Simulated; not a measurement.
# AuCd, PBE: a self-consistent calculation at fixed positions

Program: an electronic-structure code (development build), plane waves with its own PAW datasets. The cell is a known structure type with other elements put in, at an estimated volume. It was generated, and needn't be a real material.

## Input

Lengths are in Å, energies in eV and positions fractional. Keys for the starting density, mixing and convergence are left out.

```yaml
crystal:
  lattice:
    - [3.294921, 0.0, 0.0]
    - [0.0, 3.294921, 0.0]
    - [0.0, 0.0, 3.294921]
  atoms:
    - { symbol: Au, position: [0.0, 0.0, 0.0] }
    - { symbol: Cd, position: [0.5, 0.5, 0.5] }
kpoints:
  mp_grid: { grid: [6, 6, 6], shift: [0.0, 0.0, 0.0] }
magnetization:
  spin_polarized: false
scf:
  occupations: { method: cold, width: 0.1846 }
  lower_state_search: "off"
hamiltonian:
  pseudopotentials: { kind: paw }
  xc: pbe
basis:
  ecutwfc: 420
```

## Result

- Free energy: -21404.0113 eV per cell, -10702.0056 eV per atom (its zero depends on the PAW datasets)
- Energy extrapolated to zero smearing: -21404.0080 eV per cell
- Valence electrons: 39
- k-points at the start of the run: 20
- Spin: not polarised

Electrons near each atom are the smooth valence density's integral over a sphere (radii in Å: Au 1.40, Cd 1.40). The spheres may overlap, only waves up to 11 Å⁻¹ are summed, and the values aren't ionic charges.

| Atom | Electrons |
|---|---|
| Au 1 | 17.88 |
| Cd 2 | 18.85 |

Long-wave Fourier components of the smooth valence density, as its integral over the cell times exp(-iG·r), in electrons:

| h k l | d, Å | Re | Im |
|---|---|---|---|
| 0 0 1 | 3.295 | -1.61 | 0.00 |
| 0 1 0 | 3.295 | -1.61 | 0.00 |
| 1 0 0 | 3.295 | -1.61 | 0.00 |
| 0 1 1 | 2.330 | 19.8 | 0.00 |
| 0 1 -1 | 2.330 | 19.8 | 0.00 |
| 1 0 1 | 2.330 | 19.8 | 0.00 |
| 1 0 -1 | 2.330 | 19.8 | 0.00 |
| 1 1 0 | 2.330 | 19.8 | 0.00 |
| 1 -1 0 | 2.330 | 19.8 | 0.00 |
| 1 1 1 | 1.902 | -2.23 | 0.00 |
| 1 1 -1 | 1.902 | -2.23 | 0.00 |
| 1 -1 1 | 1.902 | -2.23 | 0.00 |
| 1 -1 -1 | 1.902 | -2.23 | 0.00 |
| 0 0 2 | 1.647 | 11.8 | 0.00 |

This state isn't known to be the ground state.
